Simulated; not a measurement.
# Rh4Pb8, PBE: a self-consistent calculation at fixed positions

Program: an electronic-structure code (development build), plane waves with its own PAW datasets. The cell is a crystal's, with a point defect. It was generated, and needn't be a real material.

## Input

Lengths are in Å, energies in eV and positions fractional. Keys for the starting density, mixing and convergence are left out.

```yaml
crystal:
  lattice:
    - [-7.126127, 0.00372, 5.741709]
    - [3.69687, -3.532449, 3.041913]
    - [3.728805, 3.60004, 3.088138]
  atoms:
    - { symbol: Rh, position: [0.104698, 0.094585, 0.106502] }
    - { symbol: Rh, position: [0.647105, 0.63144, 0.632925] }
    - { symbol: Pb, position: [0.366725, 0.427221, 0.31914] }
    - { symbol: Rh, position: [0.861166, 0.908987, 0.851778] }
    - { symbol: Rh, position: [0.414726, 0.933079, 0.266918] }
    - { symbol: Pb, position: [0.891695, 0.402478, 0.726991] }
    - { symbol: Pb, position: [0.296946, 0.460654, 0.873243] }
    - { symbol: Pb, position: [0.816889, 0.003416, 0.322342] }
    - { symbol: Pb, position: [0.076579, 0.590083, 0.194421] }
    - { symbol: Pb, position: [0.58374, 0.063367, 0.76349] }
    - { symbol: Pb, position: [0.160719, 0.005401, 0.679391] }
    - { symbol: Pb, position: [0.669616, 0.523827, 0.205651] }
kpoints:
  mp_grid: { grid: [2, 3, 3], shift: [0.0, 0.0, 0.0] }
magnetization:
  spin_polarized: false
scf:
  occupations: { method: fermi_dirac }
  lower_state_search: "off"
hamiltonian:
  pseudopotentials: { kind: paw }
  xc: pbe
basis:
  ecutwfc: 420
```

## Result

- Free energy: -120859.0485 eV per cell, -10071.5874 eV per atom (its zero depends on the PAW datasets)
- Energy extrapolated to zero smearing: -120858.8852 eV per cell
- Valence electrons: 180
- k-points at the start of the run: 10
- Spin: not polarised

Electrons near each atom are the smooth valence density's integral over a sphere (radii in Å: Rh 1.40, Pb 1.40). The spheres may overlap, only waves up to 11 Å⁻¹ are summed, and the values aren't ionic charges.

| Atom | Electrons |
|---|---|
| Rh 1 | 16.11 |
| Rh 2 | 16.08 |
| Pb 3 | 12.21 |
| Rh 4 | 16.16 |
| Rh 5 | 15.83 |
| Pb 6 | 12.03 |
| Pb 7 | 12.11 |
| Pb 8 | 11.97 |
| Pb 9 | 12.02 |
| Pb 10 | 11.96 |
| Pb 11 | 11.95 |
| Pb 12 | 12.02 |

Long-wave Fourier components of the smooth valence density, as its integral over the cell times exp(-iG·r), in electrons:

| h k l | d, Å | Re | Im |
|---|---|---|---|
| 1 0 0 | 8.964 | 3.32 | 5.95 |
| 0 0 1 | 5.730 | 8.61 | -2.23 |
| 0 1 0 | 5.648 | 10.0 | 5.06 |
| 1 0 -1 | 5.112 | 38.4 | -18.0 |
| 1 -1 0 | 5.069 | 28.2 | 5.77 |
| 0 1 1 | 4.716 | 6.74 | -2.57 |
| 1 0 1 | 4.587 | -2.70 | -4.13 |
| 1 -1 -1 | 4.569 | 5.49 | -1.28 |
| 1 1 0 | 4.532 | -2.04 | -6.06 |
| 2 0 0 | 4.482 | -9.32 | -2.54 |
| 1 1 1 | 3.865 | -0.69 | 8.59 |
| 2 0 -1 | 3.754 | -2.20 | 7.20 |
| 2 -1 0 | 3.743 | 6.63 | 4.84 |
| 2 -1 -1 | 3.634 | 4.61 | -1.84 |

This state isn't known to be the ground state.
